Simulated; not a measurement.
# CaF6Pd, r2SCAN: a self-consistent calculation at fixed positions

Program: an electronic-structure code (development build), plane waves with its own PAW datasets. The cell is strained, with displaced atoms. It was generated, and needn't be a real material.

## Input

Lengths are in Å, energies in eV and positions fractional. Keys for the starting density, mixing and convergence are left out.

```yaml
crystal:
  lattice:
    - [2.533699, 4.414426, 0.001789]
    - [-2.53972, 4.417903, 0.00146]
    - [-2.537405, 1.475547, 4.790876]
  atoms:
    - { symbol: Ca, position: [0.531265, 0.992588, 0.477131] }
    - { symbol: F, position: [0.284719, 0.852644, 0.788217] }
    - { symbol: F, position: [0.87634, 0.484798, 0.773963] }
    - { symbol: F, position: [0.663376, 0.121738, 0.777179] }
    - { symbol: F, position: [0.726024, 0.21368, 0.184441] }
    - { symbol: F, position: [0.119629, 0.577543, 0.176704] }
    - { symbol: F, position: [0.349611, 0.848015, 0.210322] }
    - { symbol: Pd, position: [0.989555, 0.014264, 0.984799] }
kpoints:
  mp_grid: { grid: [4, 5, 4], shift: [0.0, 0.5, 0.0] }
magnetization:
  spin_polarized: false
scf:
  occupations: { method: fermi_dirac }
  lower_state_search: "off"
hamiltonian:
  pseudopotentials: { kind: paw }
  xc: r2scan
basis:
  ecutwfc: 500
```

## Result

- Free energy: -13666.3780 eV per cell, -1708.2973 eV per atom (its zero depends on the PAW datasets)
- Energy extrapolated to zero smearing: -13666.3780 eV per cell
- Valence electrons: 70
- k-points at the start of the run: 42
- Spin: not polarised

Electrons near each atom are the smooth valence density's integral over a sphere (radii in Å: Ca 1.40, F 0.96, Pd 1.40). The spheres may overlap, only waves up to 11 Å⁻¹ are summed, and the values aren't ionic charges.

| Atom | Electrons |
|---|---|
| Ca 1 | 8.74 |
| F 2 | 6.73 |
| F 3 | 6.81 |
| F 4 | 6.90 |
| F 5 | 6.75 |
| F 6 | 6.90 |
| F 7 | 6.84 |
| Pd 8 | 19.47 |

Long-wave Fourier components of the smooth valence density, as its integral over the cell times exp(-iG·r), in electrons:

| h k l | d, Å | Re | Im |
|---|---|---|---|
| 0 0 1 | 4.790 | 17.7 | 1.41 |
| 1 1 0 | 4.221 | 14.0 | -0.46 |
| 0 1 1 | 4.209 | 8.55 | 1.30 |
| 1 0 0 | 4.205 | 6.63 | 2.74 |
| 1 1 1 | 3.764 | 26.8 | -1.91 |
| 0 1 0 | 3.753 | 21.0 | 1.08 |
| 1 0 -1 | 3.750 | 26.2 | -3.34 |
| 1 1 -1 | 2.786 | 13.4 | 1.80 |
| 0 1 2 | 2.784 | 13.2 | 3.78 |
| 1 0 1 | 2.783 | 10.5 | 1.17 |
| 1 2 1 | 2.548 | 2.48 | 2.13 |
| 2 1 0 | 2.545 | 0.49 | 0.12 |
| 1 -1 -1 | 2.537 | 1.22 | -1.99 |
| 1 1 2 | 2.410 | 4.22 | 1.38 |

This state isn't known to be the ground state.
